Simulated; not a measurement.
# Bi2Cl4W2S2, a composed functional: a self-consistent calculation at fixed positions

Program: an electronic-structure code (development build), plane waves with its own PAW datasets. The cell is a known structure type with other elements put in, then strained and with its atoms displaced. It was generated, and needn't be a real material.

## Input

Lengths are in Å, energies in eV and positions fractional. Keys for the starting density, mixing and convergence are left out.

```yaml
crystal:
  lattice:
    - [3.977263, -0.074922, -0.006756]
    - [2.109311, -6.203634, 0.188176]
    - [0.014634, 0.257593, -8.881123]
  atoms:
    - { symbol: Bi, position: [0.328318, 0.404985, 0.73928] }
    - { symbol: Bi, position: [0.696822, 0.606813, 0.247892] }
    - { symbol: Cl, position: [0.35738, 0.31786, 0.464372] }
    - { symbol: Cl, position: [0.634454, 0.718358, 0.931932] }
    - { symbol: Cl, position: [0.613066, 0.690304, 0.5771] }
    - { symbol: Cl, position: [0.363507, 0.314518, 0.069687] }
    - { symbol: W, position: [0.028827, 0.979513, 0.516338] }
    - { symbol: W, position: [0.979331, 0.019612, 0.002177] }
    - { symbol: S, position: [0.935998, 0.117922, 0.742595] }
    - { symbol: S, position: [0.073801, 0.833528, 0.25621] }
kpoints:
  mp_grid: { grid: [5, 3, 2], shift: [0.5, 0.0, 0.5] }
magnetization:
  spin_polarized: false
scf:
  occupations: { method: fermi_dirac }
  lower_state_search: "off"
hamiltonian:
  pseudopotentials: { kind: paw }
  xc:
    exchange: { pbe: { weight: 1.0, kappa: 1.199, mu: 0.1091 } }
    correlation: pbe
basis:
  ecutwfc: 420
```

## Result

- Free energy: -50823.3246 eV per cell, -5082.3325 eV per atom (its zero depends on the PAW datasets)
- Energy extrapolated to zero smearing: -50823.1518 eV per cell
- Valence electrons: 98
- k-points at the start of the run: 15
- Spin: not polarised

Electrons near each atom are the smooth valence density's integral over a sphere (radii in Å: Bi 1.40, Cl 1.28, W 1.40, S 1.32). The spheres may overlap, only waves up to 11 Å⁻¹ are summed, and the values aren't ionic charges.

| Atom | Electrons |
|---|---|
| Bi 1 | 12.79 |
| Bi 2 | 12.86 |
| Cl 3 | 6.21 |
| Cl 4 | 6.15 |
| Cl 5 | 6.20 |
| Cl 6 | 6.18 |
| W 7 | 12.46 |
| W 8 | 12.13 |
| S 9 | 5.77 |
| S 10 | 5.62 |

Long-wave Fourier components of the smooth valence density, as its integral over the cell times exp(-iG·r), in electrons:

| h k l | d, Å | Re | Im |
|---|---|---|---|
| 0 0 1 | 8.869 | -1.43 | 2.65 |
| 0 1 0 | 6.155 | 1.32 | 2.25 |
| 0 1 -1 | 5.205 | -11.3 | -3.21 |
| 0 1 1 | 4.920 | 13.7 | 0.05 |
| 0 0 2 | 4.434 | 4.34 | -6.18 |
| 1 1 0 | 3.826 | 12.3 | 1.02 |
| 1 0 0 | 3.741 | 4.61 | -0.62 |
| 0 1 -2 | 3.705 | 26.2 | -2.55 |
| 1 1 -1 | 3.531 | 7.99 | -2.70 |
| 0 1 2 | 3.499 | 21.2 | -1.93 |
| 1 1 1 | 3.496 | -10.1 | 2.72 |
| 1 0 1 | 3.475 | 9.75 | 2.74 |
| 1 0 -1 | 3.418 | -8.80 | 5.24 |
| 0 2 0 | 3.077 | 7.57 | 0.88 |

This state isn't known to be the ground state.
